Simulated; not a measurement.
# Bi2CaH4, PBE: a self-consistent calculation at fixed positions

Program: an electronic-structure code (development build), plane waves with its own PAW datasets. The cell is a known structure type with other elements put in, then strained and with its atoms displaced. It was generated, and needn't be a real material.

## Input

Lengths are in Å, energies in eV and positions fractional. Keys for the starting density, mixing and convergence are left out.

```yaml
crystal:
  lattice:
    - [-0.00609, 4.026383, 0.044576]
    - [4.148667, -0.00609, -0.139108]
    - [2.300661, 1.936646, -6.878008]
  atoms:
    - { symbol: Bi, position: [0.346865, 0.3741, 0.296474] }
    - { symbol: Bi, position: [0.649861, 0.625705, 0.700678] }
    - { symbol: Ca, position: [0.984781, 0.976446, 0.005275] }
    - { symbol: H, position: [0.195716, 0.157575, 0.692694] }
    - { symbol: H, position: [0.82257, 0.811178, 0.298271] }
    - { symbol: H, position: [0.024383, 0.49585, 0.983939] }
    - { symbol: H, position: [0.508023, 0.00198, 0.999294] }
kpoints:
  mp_grid: { grid: [5, 5, 3], shift: [0.0, 0.0, 0.0] }
magnetization:
  spin_polarized: false
scf:
  occupations: { method: fermi_dirac }
  lower_state_search: "off"
hamiltonian:
  pseudopotentials: { kind: paw }
  xc: pbe
basis:
  ecutwfc: 420
```

## Result

- Free energy: -26670.4447 eV per cell, -3810.0635 eV per atom (its zero depends on the PAW datasets)
- Energy extrapolated to zero smearing: -26670.3897 eV per cell
- Valence electrons: 44
- k-points at the start of the run: 38
- Spin: not polarised

Electrons near each atom are the smooth valence density's integral over a sphere (radii in Å: Bi 1.40, Ca 1.40, H 0.66). The spheres may overlap, only waves up to 11 Å⁻¹ are summed, and the values aren't ionic charges.

| Atom | Electrons |
|---|---|
| Bi 1 | 12.61 |
| Bi 2 | 12.58 |
| Ca 3 | 8.76 |
| H 4 | 0.55 |
| H 5 | 0.58 |
| H 6 | 0.62 |
| H 7 | 0.64 |

Long-wave Fourier components of the smooth valence density, as its integral over the cell times exp(-iG·r), in electrons:

| h k l | d, Å | Re | Im |
|---|---|---|---|
| 0 0 1 | 6.818 | 2.30 | -0.29 |
| 0 1 1 | 4.039 | -1.43 | 0.76 |
| 0 1 0 | 3.891 | -6.34 | 1.04 |
| 1 0 0 | 3.884 | -4.03 | 0.42 |
| 1 0 1 | 3.838 | -3.87 | 0.15 |
| 0 0 2 | 3.409 | -8.03 | -0.57 |
| 0 1 2 | 3.169 | 20.9 | 0.41 |
| 1 0 -1 | 3.047 | 19.3 | 0.74 |
| 1 0 2 | 2.982 | 19.0 | 0.63 |
| 0 1 -1 | 2.964 | 17.8 | 0.84 |
| 1 -1 0 | 2.889 | 20.2 | -0.20 |
| 1 1 1 | 2.884 | 20.0 | 1.59 |
| 1 -1 -1 | 2.722 | -2.92 | 0.21 |
| 1 1 2 | 2.686 | -2.01 | 0.71 |

This state isn't known to be the ground state.
